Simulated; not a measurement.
# Au2TmSi2, PBE: a self-consistent calculation at fixed positions

Program: an electronic-structure code (development build), plane waves with its own PAW datasets. The cell is a known structure type with other elements put in, then strained and with its atoms displaced. It was generated, and needn't be a real material.

## Input

Lengths are in Å, energies in eV and positions fractional. Keys for the starting density, mixing and convergence are left out.

```yaml
crystal:
  lattice:
    - [0.002297, 4.415579, -0.007552]
    - [4.421107, 0.002297, 0.000717]
    - [2.210861, 2.21779, -5.19535]
  atoms:
    - { symbol: Au, position: [0.738569, 0.297688, 0.518141] }
    - { symbol: Au, position: [0.236029, 0.755478, 0.502884] }
    - { symbol: Tm, position: [0.054999, 0.102662, 0.988571] }
    - { symbol: Si, position: [0.350485, 0.401286, 0.260436] }
    - { symbol: Si, position: [0.65402, 0.578803, 0.761762] }
kpoints:
  mp_grid: { grid: [5, 5, 4], shift: [0.0, 0.5, 0.5] }
magnetization:
  spin_polarized: false
scf:
  occupations: { method: fermi_dirac }
  lower_state_search: "off"
hamiltonian:
  pseudopotentials: { kind: paw }
  xc: pbe
basis:
  ecutwfc: 420
```

## Result

- Free energy: -40483.0937 eV per cell, -8096.6187 eV per atom (its zero depends on the PAW datasets)
- Energy extrapolated to zero smearing: -40482.8950 eV per cell
- Valence electrons: 69
- k-points at the start of the run: 50
- Spin: not polarised

Electrons near each atom are the smooth valence density's integral over a sphere (radii in Å: Au 1.40, Tm 1.40, Si 1.40). The spheres may overlap, only waves up to 11 Å⁻¹ are summed, and the values aren't ionic charges.

| Atom | Electrons |
|---|---|
| Au 1 | 18.09 |
| Au 2 | 18.02 |
| Tm 3 | 20.82 |
| Si 4 | 3.40 |
| Si 5 | 3.71 |

Long-wave Fourier components of the smooth valence density, as its integral over the cell times exp(-iG·r), in electrons:

| h k l | d, Å | Re | Im |
|---|---|---|---|
| 0 0 1 | 5.192 | -12.1 | 3.55 |
| 1 0 1 | 4.068 | 12.6 | -4.69 |
| 0 1 0 | 4.068 | 7.37 | -10.6 |
| 0 1 1 | 4.067 | 18.2 | -11.1 |
| 1 0 0 | 4.058 | 15.0 | -6.15 |
| 1 1 1 | 3.126 | -11.5 | -9.22 |
| 1 -1 0 | 3.123 | -5.76 | -1.33 |
| 1 0 2 | 2.729 | 17.6 | -3.23 |
| 0 1 -1 | 2.726 | 13.7 | -9.87 |
| 0 1 2 | 2.725 | 9.64 | -5.81 |
| 1 0 -1 | 2.720 | 15.6 | -5.85 |
| 1 1 2 | 2.681 | 29.5 | -15.5 |
| 1 -1 1 | 2.679 | 34.8 | 9.03 |
| 1 1 0 | 2.675 | 28.7 | -14.1 |

This state isn't known to be the ground state.
